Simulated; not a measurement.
# B2Cu4Mg2Se8, r2SCAN: a self-consistent calculation at fixed positions

Program: an electronic-structure code (development build), plane waves with its own PAW datasets. The cell is a known structure type with other elements put in, at an estimated volume. It was generated, and needn't be a real material.

## Input

Lengths are in Å, energies in eV and positions fractional. Keys for the starting density, mixing and convergence are left out.

```yaml
crystal:
  lattice:
    - [7.832347, 0.0, 0.0]
    - [0.0, 6.693884, 0.0]
    - [0.0, 0.0, 6.408284]
  atoms:
    - { symbol: B, position: [0.0, 0.3233, 0.0018] }
    - { symbol: B, position: [0.5, 0.6767, 0.5018] }
    - { symbol: Cu, position: [0.25326, 0.17867, 0.4933] }
    - { symbol: Cu, position: [0.24674, 0.82133, 0.9933] }
    - { symbol: Cu, position: [0.74674, 0.17867, 0.4933] }
    - { symbol: Cu, position: [0.75326, 0.82133, 0.9933] }
    - { symbol: Mg, position: [0.0, 0.6538, 0.505] }
    - { symbol: Mg, position: [0.5, 0.3462, 0.005] }
    - { symbol: Se, position: [0.23096, 0.16073, 0.12308] }
    - { symbol: Se, position: [0.26904, 0.83927, 0.62308] }
    - { symbol: Se, position: [0.76904, 0.16073, 0.12308] }
    - { symbol: Se, position: [0.73096, 0.83927, 0.62308] }
    - { symbol: Se, position: [0.0, 0.30609, 0.65144] }
    - { symbol: Se, position: [0.5, 0.69391, 0.15144] }
    - { symbol: Se, position: [0.0, 0.64227, 0.1092] }
    - { symbol: Se, position: [0.5, 0.35773, 0.6092] }
kpoints:
  mp_grid: { grid: [3, 3, 3], shift: [0.5, 0.0, 0.0] }
magnetization:
  spin_polarized: false
scf:
  occupations: { method: fermi_dirac }
  lower_state_search: "off"
hamiltonian:
  pseudopotentials: { kind: paw }
  xc: r2scan
basis:
  ecutwfc: 500
```

## Result

- Free energy: -74522.5081 eV per cell, -4657.6568 eV per atom (its zero depends on the PAW datasets)
- Energy extrapolated to zero smearing: -74522.3703 eV per cell
- Valence electrons: 230
- k-points at the start of the run: 8
- Spin: not polarised

Electrons near each atom are the smooth valence density's integral over a sphere (radii in Å: B 1.15, Cu 1.40, Mg 1.40, Se 1.40). The spheres may overlap, only waves up to 11 Å⁻¹ are summed, and the values aren't ionic charges.

| Atom | Electrons |
|---|---|
| B 1 | 2.42 |
| B 2 | 2.42 |
| Cu 3 | 18.64 |
| Cu 4 | 18.64 |
| Cu 5 | 18.64 |
| Cu 6 | 18.64 |
| Mg 7 | 9.06 |
| Mg 8 | 9.06 |
| Se 9 | 15.15 |
| Se 10 | 15.15 |
| Se 11 | 15.15 |
| Se 12 | 15.15 |
| Se 13 | 15.17 |
| Se 14 | 15.17 |
| Se 15 | 15.18 |
| Se 16 | 15.18 |

Long-wave Fourier components of the smooth valence density, as its integral over the cell times exp(-iG·r), in electrons:

| h k l | d, Å | Re | Im |
|---|---|---|---|
| 0 1 0 | 6.694 | 21.2 | 0.00 |
| 1 1 0 | 5.089 | 0.00 | 1.38 |
| 1 -1 0 | 5.089 | 0.00 | -1.38 |
| 1 0 1 | 4.960 | -1.25 | 0.92 |
| 1 0 -1 | 4.960 | -1.25 | -0.92 |
| 0 1 1 | 4.629 | -0.99 | 41.5 |
| 0 1 -1 | 4.629 | 0.99 | 41.5 |
| 1 1 1 | 3.985 | 3.09 | 0.40 |
| 1 1 -1 | 3.985 | 3.09 | -0.40 |
| 1 -1 1 | 3.985 | 3.09 | 0.40 |
| 1 -1 -1 | 3.985 | 3.09 | -0.40 |
| 2 0 0 | 3.916 | -43.8 | 0.00 |
| 2 1 0 | 3.380 | -83.2 | 0.00 |
| 2 -1 0 | 3.380 | -83.2 | 0.00 |

This state isn't known to be the ground state.
